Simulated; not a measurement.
# Na3F3N3Mo, PBE: a self-consistent calculation at fixed positions

Program: an electronic-structure code (development build), plane waves with its own PAW datasets. The cell is a known structure type with other elements put in, then strained and with its atoms displaced. It was generated, and needn't be a real material.

## Input

Lengths are in Å, energies in eV and positions fractional. Keys for the starting density, mixing and convergence are left out.

```yaml
crystal:
  lattice:
    - [0.000706, -3.19858, 4.610394]
    - [2.69568, -1.729729, -4.623219]
    - [5.800798, 0.002369, 0.002538]
  atoms:
    - { symbol: Na, position: [0.233152, 0.454539, 0.320754] }
    - { symbol: F, position: [0.834952, 0.957264, 0.69191] }
    - { symbol: F, position: [0.349184, 0.178161, 0.686895] }
    - { symbol: F, position: [0.144042, 0.480624, 0.690446] }
    - { symbol: "N", position: [0.252445, 0.150287, 0.163813] }
    - { symbol: "N", position: [0.702529, 0.961221, 0.155575] }
    - { symbol: "N", position: [0.900123, 0.600323, 0.137349] }
    - { symbol: Mo, position: [0.99788, 0.997101, 0.994439] }
    - { symbol: Na, position: [0.738122, 0.474341, 0.798041] }
    - { symbol: Na, position: [0.498191, 0.010159, 0.467366] }
kpoints:
  mp_grid: { grid: [4, 5, 4], shift: [0.0, 0.0, 0.0] }
magnetization:
  spin_polarized: false
scf:
  occupations: { method: fermi_dirac }
  lower_state_search: "off"
hamiltonian:
  pseudopotentials: { kind: paw }
  xc: pbe
basis:
  ecutwfc: 420
```

## Result

- Free energy: -12992.9051 eV per cell, -1299.2905 eV per atom (its zero depends on the PAW datasets)
- Energy extrapolated to zero smearing: -12992.7437 eV per cell
- Valence electrons: 77
- k-points at the start of the run: 42
- Spin: not polarised

Electrons near each atom are the smooth valence density's integral over a sphere (radii in Å: Na 1.40, F 0.96, N 1.02, Mo 1.40). The spheres may overlap, only waves up to 11 Å⁻¹ are summed, and the values aren't ionic charges.

| Atom | Electrons |
|---|---|
| Na 1 | 8.45 |
| F 2 | 6.75 |
| F 3 | 6.74 |
| F 4 | 6.74 |
| N 5 | 4.72 |
| N 6 | 4.79 |
| N 7 | 4.88 |
| Mo 8 | 14.29 |
| Na 9 | 8.40 |
| Na 10 | 8.50 |

Long-wave Fourier components of the smooth valence density, as its integral over the cell times exp(-iG·r), in electrons:

| h k l | d, Å | Re | Im |
|---|---|---|---|
| 0 0 1 | 4.833 | 2.33 | 6.41 |
| 1 -1 0 | 4.620 | 9.63 | 1.14 |
| 1 0 0 | 4.612 | 8.55 | -2.27 |
| 0 1 1 | 4.606 | 7.54 | 1.20 |
| 0 1 0 | 4.058 | 8.21 | -8.16 |
| 1 0 1 | 4.031 | 8.79 | 11.3 |
| 1 -1 -1 | 4.030 | 7.38 | -9.95 |
| 1 -1 1 | 2.914 | 19.6 | -4.81 |
| 1 0 -1 | 2.910 | 20.8 | 5.94 |
| 0 1 2 | 2.897 | 18.9 | -3.86 |
| 1 -2 -1 | 2.812 | 15.6 | -4.59 |
| 1 1 1 | 2.809 | 16.6 | -3.25 |
| 2 -1 0 | 2.806 | 17.9 | 4.20 |
| 0 1 -1 | 2.501 | -1.45 | 4.43 |

This state isn't known to be the ground state.
